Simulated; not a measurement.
# C4Rb2I2Pd, r2SCAN: a self-consistent calculation at fixed positions

Program: an electronic-structure code (development build), plane waves with its own PAW datasets. The cell is a known structure type with other elements put in, at an estimated volume. It was generated, and needn't be a real material.

## Input

Lengths are in Å, energies in eV and positions fractional. Keys for the starting density, mixing and convergence are left out.

```yaml
crystal:
  lattice:
    - [-3.711215, 3.711215, 3.981726]
    - [3.711215, -3.711215, 3.981726]
    - [3.711215, 3.711215, -3.981726]
  atoms:
    - { symbol: C, position: [0.2043, 0.2043, 0.4086] }
    - { symbol: C, position: [0.2043, 0.7957, 0.0] }
    - { symbol: C, position: [0.7957, 0.7957, 0.5914] }
    - { symbol: C, position: [0.7957, 0.2043, 0.0] }
    - { symbol: Rb, position: [0.25, 0.75, 0.5] }
    - { symbol: Rb, position: [0.75, 0.25, 0.5] }
    - { symbol: I, position: [0.3473, 0.3473, 0.0] }
    - { symbol: I, position: [0.6527, 0.6527, 0.0] }
    - { symbol: Pd, position: [0.0, 0.0, 0.0] }
kpoints:
  mp_grid: { grid: [4, 4, 4], shift: [0.5, 0.5, 0.5] }
magnetization:
  spin_polarized: false
scf:
  occupations: { method: fermi_dirac }
  lower_state_search: "off"
hamiltonian:
  pseudopotentials: { kind: paw }
  xc: r2scan
basis:
  ecutwfc: 500
```

## Result

- Free energy: -29583.5207 eV per cell, -3287.0579 eV per atom (its zero depends on the PAW datasets)
- Energy extrapolated to zero smearing: -29583.3702 eV per cell
- Valence electrons: 86
- k-points at the start of the run: 11
- Spin: not polarised

Electrons near each atom are the smooth valence density's integral over a sphere (radii in Å: C 1.06, Rb 1.40, I 1.40, Pd 1.40). The spheres may overlap, only waves up to 11 Å⁻¹ are summed, and the values aren't ionic charges.

| Atom | Electrons |
|---|---|
| C 1 | 3.12 |
| C 2 | 3.12 |
| C 3 | 3.12 |
| C 4 | 3.12 |
| Rb 5 | 7.46 |
| Rb 6 | 7.46 |
| I 7 | 15.23 |
| I 8 | 15.23 |
| Pd 9 | 17.57 |

Long-wave Fourier components of the smooth valence density, as its integral over the cell times exp(-iG·r), in electrons:

| h k l | d, Å | Re | Im |
|---|---|---|---|
| 0 1 0 | 5.430 | 3.06 | 0.00 |
| 0 1 -1 | 5.430 | 3.06 | 0.00 |
| 1 0 0 | 5.430 | 3.06 | 0.00 |
| 1 0 -1 | 5.430 | 3.06 | 0.00 |
| 0 0 1 | 5.248 | 31.1 | 0.00 |
| 1 -1 0 | 5.248 | 31.1 | 0.00 |
| 1 1 -1 | 3.982 | 5.75 | 0.00 |
| 1 -1 1 | 3.711 | 38.1 | 0.00 |
| 1 -1 -1 | 3.711 | 38.1 | 0.00 |
| 0 2 -1 | 3.172 | 14.5 | 0.00 |
| 1 1 0 | 3.172 | 14.5 | 0.00 |
| 1 1 -2 | 3.172 | 14.5 | 0.00 |
| 2 0 -1 | 3.172 | 14.5 | 0.00 |
| 0 1 1 | 3.064 | -2.13 | 0.00 |

This state isn't known to be the ground state.
